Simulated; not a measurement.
# S2, r2SCAN: a self-consistent calculation at fixed positions

Program: an electronic-structure code (development build), plane waves with its own PAW datasets. The system is an isolated atom, molecule or cluster in a periodic box.

## Input

Lengths are in Å, energies in eV and positions fractional. Keys for the starting density, mixing and convergence are left out.

```yaml
crystal:
  lattice:
    - [9.488039, 0.0, 0.0]
    - [0.0, 13.757703, 0.0]
    - [0.0, 0.0, 9.801736]
  atoms:
    - { symbol: S, position: [0.282342, 0.70395, 0.848072] }
    - { symbol: S, position: [0.319582, 0.832756, 0.744785] }
kpoints:
  mp_grid: { grid: [1, 1, 1], shift: [0.0, 0.0, 0.0] }
magnetization:
  spin_polarized: false
scf:
  occupations: { method: fermi_dirac }
  lower_state_search: "off"
hamiltonian:
  pseudopotentials: { kind: paw }
  xc: r2scan
basis:
  ecutwfc: 500
```

## Result

- Free energy: -1809.5421 eV per cell, -904.7710 eV per atom (its zero depends on the PAW datasets)
- Energy extrapolated to zero smearing: -1809.4034 eV per cell
- Valence electrons: 12
- k-points at the start of the run: 1
- Spin: not polarised

Electrons near each atom are the smooth valence density's integral over a sphere (radii in Å: S 1.32). The spheres may overlap, only waves up to 11 Å⁻¹ are summed, and the values aren't ionic charges.

| Atom | Electrons |
|---|---|
| S 1 | 5.08 |
| S 2 | 5.08 |

Long-wave Fourier components of the smooth valence density, as its integral over the cell times exp(-iG·r), in electrons:

| h k l | d, Å | Re | Im |
|---|---|---|---|
| 0 1 0 | 13.758 | 1.22 | 10.5 |
| 0 0 1 | 9.802 | 3.01 | 10.0 |
| 1 0 0 | 9.488 | -3.42 | -10.3 |
| 0 1 1 | 7.983 | -9.65 | 4.16 |
| 0 1 -1 | 7.983 | 7.83 | 1.40 |
| 1 1 0 | 7.811 | 8.28 | -3.85 |
| 1 -1 0 | 7.811 | -9.86 | 2.05 |
| 0 2 0 | 6.879 | -6.87 | 1.61 |
| 1 0 1 | 6.817 | 8.05 | -5.65 |
| 1 0 -1 | 6.817 | -9.12 | 0.26 |
| 1 1 1 | 6.108 | 6.28 | 7.05 |
| 1 1 -1 | 6.108 | -0.93 | -6.42 |
| 1 -1 1 | 6.108 | -3.79 | -6.98 |
| 1 -1 -1 | 6.108 | -0.83 | 9.58 |

This state isn't known to be the ground state.
